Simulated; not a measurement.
# Ni2N4Cl4, PBE +U: a self-consistent calculation at fixed positions

Program: an electronic-structure code (development build), plane waves with its own PAW datasets. The cell is a known structure type with other elements put in, at an estimated volume. It was generated, and needn't be a real material.

## Input

Lengths are in Å, energies in eV and positions fractional. Keys for the starting density, mixing and convergence are left out.

```yaml
crystal:
  lattice:
    - [-3.83790781, 0.0, 0.0]
    - [0.0, -7.94530501, 7.94530501]
    - [0.0, 3.9726525, 3.9726525]
  atoms:
    - { symbol: Ni, position: [0.0, 0.0, 0.0], spin: 2.0 }
    - { symbol: Ni, position: [0.0, 0.5, 0.0], spin: -2.0 }
    - { symbol: "N", position: [0.0, 0.375, 0.25] }
    - { symbol: "N", position: [0.0, 0.875, 0.25] }
    - { symbol: "N", position: [0.0, 0.125, 0.75] }
    - { symbol: "N", position: [0.0, 0.625, 0.75] }
    - { symbol: Cl, position: [0.5, 0.1165, 0.233] }
    - { symbol: Cl, position: [0.5, 0.6165, 0.233] }
    - { symbol: Cl, position: [0.5, 0.3835, 0.767] }
    - { symbol: Cl, position: [0.5, 0.8835, 0.767] }
kpoints:
  mp_grid: { grid: [5, 2, 3], shift: [0.0, 0.5, 0.5] }
magnetization:
  spin_polarized: true
scf:
  occupations: { method: fermi_dirac }
hamiltonian:
  pseudopotentials: { kind: paw }
  xc: pbe
  hubbard:
    projectors: all-electron-ortho-atomic
    sites:
      - { species: Ni, l: d, u_eff: 3.53 }
      - { species: "N", l: p, u_eff: 0.0 }
    v: [{ species: [Ni, "N"], l: [d, p], v: 1.41, r_cut: 2.384 }]
basis:
  ecutwfc: 420
```

## Result

- Free energy: -17514.9966 eV per cell, -1751.4997 eV per atom (its zero depends on the PAW datasets)
- Energy extrapolated to zero smearing: -17514.9877 eV per cell
- Valence electrons: 84
- k-points at the start of the run: 9
- Spin: collinear
- Total spin moment of the cell: about 0.0 μB

Electrons near each atom are the smooth valence density's integral over a sphere (radii in Å: Ni 1.38, N 1.02, Cl 1.28). The spheres may overlap, only waves up to 11 Å⁻¹ are summed, and the values aren't ionic charges. The spin moments are the program's own, from other spheres that don't overlap.

| Atom | Electrons | Spin moment, μB |
|---|---|---|
| Ni 1 | 17.19 | 1.02 |
| Ni 2 | 17.19 | -1.02 |
| N 3 | 4.14 | 1.84 |
| N 4 | 4.14 | -1.84 |
| N 5 | 4.14 | -1.84 |
| N 6 | 4.14 | 1.84 |
| Cl 7 | 6.04 | -0.02 |
| Cl 8 | 6.04 | 0.02 |
| Cl 9 | 6.04 | 0.02 |
| Cl 10 | 6.04 | -0.02 |

Long-wave Fourier components of the smooth valence density, as its integral over the cell times exp(-iG·r), in electrons:

| h k l | d, Å | Re | Im |
|---|---|---|---|
| 0 2 0 | 5.618 | 34.9 | 0.00 |
| 0 0 1 | 5.618 | 34.9 | 0.00 |
| 0 2 1 | 3.973 | 26.5 | 0.00 |
| 0 2 -1 | 3.973 | 33.2 | 0.00 |
| 1 0 0 | 3.838 | 25.9 | 0.00 |
| 1 2 0 | 3.169 | 25.9 | 0.00 |
| 1 -2 0 | 3.169 | 25.9 | 0.00 |
| 1 0 1 | 3.169 | 25.9 | 0.00 |
| 1 0 -1 | 3.169 | 25.9 | 0.00 |
| 0 4 0 | 2.809 | 1.99 | 0.00 |
| 0 0 2 | 2.809 | 1.99 | 0.00 |
| 1 2 1 | 2.760 | 49.4 | 0.00 |
| 1 2 -1 | 2.760 | 1.95 | 0.00 |
| 1 -2 1 | 2.760 | 1.95 | 0.00 |

This state isn't known to be the ground state.
